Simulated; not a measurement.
# Ga2In2, PBE: a self-consistent calculation at fixed positions

Program: an electronic-structure code (development build), plane waves with its own PAW datasets. The cell is disordered. It was generated, and needn't be a real material.

## Input

Lengths are in Å, energies in eV and positions fractional. Keys for the starting density, mixing and convergence are left out.

```yaml
crystal:
  lattice:
    - [5.027083, -0.23019, 1.238541]
    - [0.723112, 4.386813, -0.117202]
    - [0.409453, 0.176012, 5.329307]
  atoms:
    - { symbol: Ga, position: [0.299495, 0.325534, 0.386009] }
    - { symbol: Ga, position: [0.794384, 0.935151, 0.404522] }
    - { symbol: In, position: [0.46525, 0.816652, 0.972246] }
    - { symbol: In, position: [0.003841, 0.382728, 0.967811] }
kpoints:
  mp_grid: { grid: [4, 4, 4], shift: [0.5, 0.0, 0.0] }
magnetization:
  spin_polarized: false
scf:
  occupations: { method: fermi_dirac }
  lower_state_search: "off"
hamiltonian:
  pseudopotentials: { kind: paw }
  xc: pbe
basis:
  ecutwfc: 420
```

## Result

- Free energy: -18761.0196 eV per cell, -4690.2549 eV per atom (its zero depends on the PAW datasets)
- Energy extrapolated to zero smearing: -18760.9794 eV per cell
- Valence electrons: 52
- k-points at the start of the run: 32
- Spin: not polarised

Electrons near each atom are the smooth valence density's integral over a sphere (radii in Å: Ga 1.40, In 1.40). The spheres may overlap, only waves up to 11 Å⁻¹ are summed, and the values aren't ionic charges.

| Atom | Electrons |
|---|---|
| Ga 1 | 11.67 |
| Ga 2 | 11.63 |
| In 3 | 11.35 |
| In 4 | 11.36 |

Long-wave Fourier components of the smooth valence density, as its integral over the cell times exp(-iG·r), in electrons:

| h k l | d, Å | Re | Im |
|---|---|---|---|
| 0 0 1 | 5.082 | 2.84 | -9.71 |
| 1 0 0 | 4.897 | -0.10 | -2.37 |
| 0 1 0 | 4.421 | 1.64 | -2.92 |
| 1 0 1 | 4.247 | -0.25 | -2.28 |
| 1 1 0 | 3.472 | -16.2 | 2.70 |
| 0 1 -1 | 3.362 | -2.99 | 8.02 |
| 0 1 1 | 3.310 | -10.2 | 2.52 |
| 1 1 1 | 3.193 | 10.5 | -21.8 |
| 1 -1 0 | 3.120 | 4.68 | 20.2 |
| 1 0 -1 | 3.080 | 0.60 | -3.17 |
| 1 -1 1 | 2.948 | -18.1 | -6.76 |
| 1 1 -1 | 2.624 | -11.4 | -25.1 |
| 1 0 2 | 2.612 | 1.40 | 0.32 |
| 0 0 2 | 2.541 | 15.9 | 20.3 |

This state isn't known to be the ground state.
